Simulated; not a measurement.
# Si2GdRe2, a composed functional: a self-consistent calculation at fixed positions

Program: an electronic-structure code (development build), plane waves with its own PAW datasets. The cell is a known structure type with other elements put in, at an estimated volume. It was generated, and needn't be a real material.

## Input

Lengths are in Å, energies in eV and positions fractional. Keys for the starting density, mixing and convergence are left out.

```yaml
crystal:
  lattice:
    - [0.0, 4.107336, 0.0]
    - [4.107336, 0.0, 0.0]
    - [2.053668, 2.053668, -4.941852]
  atoms:
    - { symbol: Si, position: [0.39, 0.39, 0.22] }
    - { symbol: Si, position: [0.61, 0.61, 0.78] }
    - { symbol: Gd, position: [0.0, 0.0, 0.0] }
    - { symbol: Re, position: [0.75, 0.25, 0.5] }
    - { symbol: Re, position: [0.25, 0.75, 0.5] }
kpoints:
  mp_grid: { grid: [5, 5, 4], shift: [0.0, 0.0, 0.5] }
magnetization:
  spin_polarized: false
scf:
  occupations: { method: gaussian, width: 0.0147 }
  lower_state_search: standard
hamiltonian:
  pseudopotentials: { kind: paw }
  xc: { exchange: r2scan, correlation: pbe }
basis:
  ecutwfc: 500
```

## Result

- Free energy: -32374.6316 eV per cell, -6474.9263 eV per atom (its zero depends on the PAW datasets)
- Energy extrapolated to zero smearing: -32374.6313 eV per cell
- Valence electrons: 56
- k-points at the start of the run: 30
- Spin: not polarised

Electrons near each atom are the smooth valence density's integral over a sphere (radii in Å: Si 1.40, Gd 1.40, Re 1.40). The spheres may overlap, only waves up to 11 Å⁻¹ are summed, and the values aren't ionic charges.

| Atom | Electrons |
|---|---|
| Si 1 | 4.18 |
| Si 2 | 4.18 |
| Gd 3 | 15.92 |
| Re 4 | 13.82 |
| Re 5 | 13.82 |

Long-wave Fourier components of the smooth valence density, as its integral over the cell times exp(-iG·r), in electrons:

| h k l | d, Å | Re | Im |
|---|---|---|---|
| 0 0 1 | 4.942 | -8.54 | 0.00 |
| 0 1 0 | 3.793 | 9.67 | 0.00 |
| 0 1 1 | 3.793 | 9.66 | 0.00 |
| 1 0 0 | 3.793 | 9.67 | 0.00 |
| 1 0 1 | 3.793 | 9.66 | 0.00 |
| 1 1 1 | 2.904 | -3.61 | 0.00 |
| 1 -1 0 | 2.904 | -3.60 | 0.00 |
| 0 1 2 | 2.570 | 9.70 | 0.00 |
| 0 1 -1 | 2.570 | 9.71 | 0.00 |
| 1 0 2 | 2.570 | 9.70 | 0.00 |
| 1 0 -1 | 2.570 | 9.71 | 0.00 |
| 1 1 0 | 2.504 | 22.2 | 0.00 |
| 1 1 2 | 2.504 | 22.2 | 0.00 |
| 1 -1 1 | 2.504 | 22.2 | 0.00 |

This state isn't known to be the ground state.
